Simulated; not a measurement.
# Ba2, r2SCAN: a self-consistent calculation at fixed positions

Program: an electronic-structure code (development build), plane waves with its own PAW datasets. The system is an isolated atom, molecule or cluster in a periodic box.

## Input

Lengths are in Å, energies in eV and positions fractional. Keys for the starting density, mixing and convergence are left out.

```yaml
crystal:
  lattice:
    - [12.912505, 0.0, 0.0]
    - [0.0, 12.179287, 0.0]
    - [0.0, 0.0, 13.55809]
  atoms:
    - { symbol: Ba, position: [0.946384, 0.873639, 0.053853] }
    - { symbol: Ba, position: [0.601857, 0.084208, 0.256213] }
kpoints:
  mp_grid: { grid: [1, 1, 1], shift: [0.0, 0.0, 0.0] }
magnetization:
  spin_polarized: false
scf:
  occupations: { method: cold, width: 0.1112 }
  lower_state_search: "off"
hamiltonian:
  pseudopotentials: { kind: paw }
  xc: r2scan
basis:
  ecutwfc: 500
```

## Result

- Free energy: -11925.0072 eV per cell, -5962.5036 eV per atom (its zero depends on the PAW datasets)
- Energy extrapolated to zero smearing: -11925.0072 eV per cell
- Valence electrons: 20
- k-points at the start of the run: 1
- Spin: not polarised

Electrons near each atom are the smooth valence density's integral over a sphere (radii in Å: Ba 1.40). The spheres may overlap, only waves up to 11 Å⁻¹ are summed, and the values aren't ionic charges.

| Atom | Electrons |
|---|---|
| Ba 1 | 7.19 |
| Ba 2 | 7.19 |

Long-wave Fourier components of the smooth valence density, as its integral over the cell times exp(-iG·r), in electrons:

| h k l | d, Å | Re | Im |
|---|---|---|---|
| 0 0 1 | 13.558 | 8.34 | -12.3 |
| 1 0 0 | 12.912 | 1.30 | 8.53 |
| 0 1 0 | 12.179 | 14.2 | 1.89 |
| 1 0 1 | 9.350 | 13.9 | 6.62 |
| 1 0 -1 | 9.350 | 1.78 | -1.65 |
| 0 1 1 | 9.060 | 3.05 | -3.41 |
| 0 1 -1 | 9.060 | 7.53 | 15.0 |
| 1 1 0 | 8.860 | 0.29 | 15.3 |
| 1 -1 0 | 8.860 | -0.79 | -2.69 |
| 1 1 1 | 7.417 | 12.8 | 8.34 |
| 1 1 -1 | 7.417 | -6.30 | 4.46 |
| 1 -1 1 | 7.417 | 6.68 | 2.16 |
| 1 -1 -1 | 7.417 | 7.11 | -8.62 |
| 0 0 2 | 6.779 | -1.64 | -4.13 |

This state isn't known to be the ground state.
